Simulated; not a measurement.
# Tm2Te2, r2SCAN: a self-consistent calculation at fixed positions

Program: an electronic-structure code (development build), plane waves with its own PAW datasets. The cell is a known structure type with other elements put in, at an estimated volume. It was generated, and needn't be a real material.

## Input

Lengths are in Å, energies in eV and positions fractional. Keys for the starting density, mixing and convergence are left out.

```yaml
crystal:
  lattice:
    - [3.17521515, 3.17521515, 0.0]
    - [-3.17521515, 3.17521515, 0.0]
    - [0.0, 0.0, 6.35043029]
  atoms:
    - { symbol: Tm, position: [0.0, 0.0, 0.0], spin: 1.0 }
    - { symbol: Tm, position: [0.5, 0.5, 0.5], spin: -1.0 }
    - { symbol: Te, position: [0.0, 0.0, 0.5] }
    - { symbol: Te, position: [0.5, 0.5, 0.0] }
kpoints:
  mp_grid: { grid: [4, 4, 3], shift: [0.5, 0.5, 0.0] }
magnetization:
  spin_polarized: true
scf:
  occupations: { method: fermi_dirac }
  lower_state_search: "off"
hamiltonian:
  pseudopotentials: { kind: paw }
  xc: r2scan
basis:
  ecutwfc: 500
```

## Result

- Free energy: -39842.4291 eV per cell, -9960.6073 eV per atom (its zero depends on the PAW datasets)
- Energy extrapolated to zero smearing: -39842.3628 eV per cell
- Valence electrons: 78
- k-points at the start of the run: 6
- Spin: collinear
- Total spin moment of the cell: about 0.0 μB

Electrons near each atom are the smooth valence density's integral over a sphere (radii in Å: Tm 1.40, Te 1.40). The spheres may overlap, only waves up to 11 Å⁻¹ are summed, and the values aren't ionic charges. The spin moments are the program's own, from other spheres that don't overlap.

| Atom | Electrons | Spin moment, μB |
|---|---|---|
| Tm 1 | 20.81 | 1.20 |
| Tm 2 | 20.81 | -1.20 |
| Te 3 | 14.30 | 0.00 |
| Te 4 | 14.30 | 0.00 |

Long-wave Fourier components of the smooth valence density, as its integral over the cell times exp(-iG·r), in electrons:

| h k l | d, Å | Re | Im |
|---|---|---|---|
| 0 1 1 | 3.666 | 12.8 | 0.00 |
| 0 1 -1 | 3.666 | 12.8 | 0.00 |
| 1 0 1 | 3.666 | 12.8 | 0.00 |
| 1 0 -1 | 3.666 | 12.8 | 0.00 |
| 1 1 0 | 3.175 | 52.4 | 0.00 |
| 1 -1 0 | 3.175 | 52.4 | 0.00 |
| 0 0 2 | 3.175 | 52.3 | 0.00 |
| 0 2 0 | 2.245 | 39.8 | 0.00 |
| 2 0 0 | 2.245 | 39.8 | 0.00 |
| 1 1 2 | 2.245 | 39.8 | 0.00 |
| 1 1 -2 | 2.245 | 39.8 | 0.00 |
| 1 -1 2 | 2.245 | 39.8 | 0.00 |
| 1 -1 -2 | 2.245 | 39.8 | 0.00 |
| 1 2 1 | 1.915 | 11.4 | 0.00 |

This state isn't known to be the ground state. An open f shell has many self-consistent states, and a run often ends in a higher one.
